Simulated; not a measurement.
# ErMn2Si2, PBE: a self-consistent calculation at fixed positions

Program: an electronic-structure code (development build), plane waves with its own PAW datasets. The cell is a known structure type with other elements put in, then strained and with its atoms displaced. It was generated, and needn't be a real material.

## Input

Lengths are in Å, energies in eV and positions fractional. Keys for the starting density, mixing and convergence are left out.

```yaml
crystal:
  lattice:
    - [4.167214, 0.095718, 0.042217]
    - [-2.000713, 3.523735, 0.032769]
    - [0.06945, 0.102344, 6.935015]
  atoms:
    - { symbol: Er, position: [0.021916, 0.001902, 0.010163] }
    - { symbol: Mn, position: [0.297331, 0.629164, 0.641934] }
    - { symbol: Mn, position: [0.648187, 0.337344, 0.397472] }
    - { symbol: Si, position: [0.418138, 0.702645, 0.280986] }
    - { symbol: Si, position: [0.615576, 0.300486, 0.728863] }
kpoints:
  mp_grid: { grid: [5, 5, 3], shift: [0.0, 0.0, 0.5] }
magnetization:
  spin_polarized: false
scf:
  occupations: { method: fermi_dirac }
  lower_state_search: "off"
hamiltonian:
  pseudopotentials: { kind: paw }
  xc: pbe
basis:
  ecutwfc: 420
```

## Result

- Free energy: -21154.4220 eV per cell, -4230.8844 eV per atom (its zero depends on the PAW datasets)
- Energy extrapolated to zero smearing: -21154.0033 eV per cell
- Valence electrons: 60
- k-points at the start of the run: 38
- Spin: not polarised

Electrons near each atom are the smooth valence density's integral over a sphere (radii in Å: Er 1.40, Mn 1.40, Si 1.40). The spheres may overlap, only waves up to 11 Å⁻¹ are summed, and the values aren't ionic charges.

| Atom | Electrons |
|---|---|
| Er 1 | 19.91 |
| Mn 2 | 14.40 |
| Mn 3 | 14.51 |
| Si 4 | 3.44 |
| Si 5 | 3.53 |

Long-wave Fourier components of the smooth valence density, as the integral over the cell of the density times exp(-iG·r), in electrons:

| h k l | d, Å | Re | Im |
|---|---|---|---|
| 0 0 1 | 6.932 | -0.97 | 1.23 |
| 1 0 0 | 3.670 | 2.93 | -3.73 |
| 0 1 0 | 3.568 | 1.22 | -1.65 |
| 1 -1 0 | 3.526 | 5.10 | -2.57 |
| 0 0 2 | 3.466 | 13.5 | -2.02 |
| 1 0 1 | 3.287 | 34.5 | -1.95 |
| 0 1 1 | 3.210 | 15.2 | -1.20 |
| 1 0 -1 | 3.201 | 10.7 | -3.14 |
| 1 -1 1 | 3.145 | 10.3 | -2.74 |
| 1 -1 -1 | 3.141 | 32.3 | 3.04 |
| 0 1 -1 | 3.135 | 33.2 | 5.55 |
| 1 0 2 | 2.561 | -2.99 | -2.33 |
| 0 1 2 | 2.523 | 26.7 | -3.78 |
| 1 0 -2 | 2.481 | 27.6 | 6.31 |

This state isn't known to be the ground state. Spin polarisation was switched off, and a magnetic state may lie much lower.
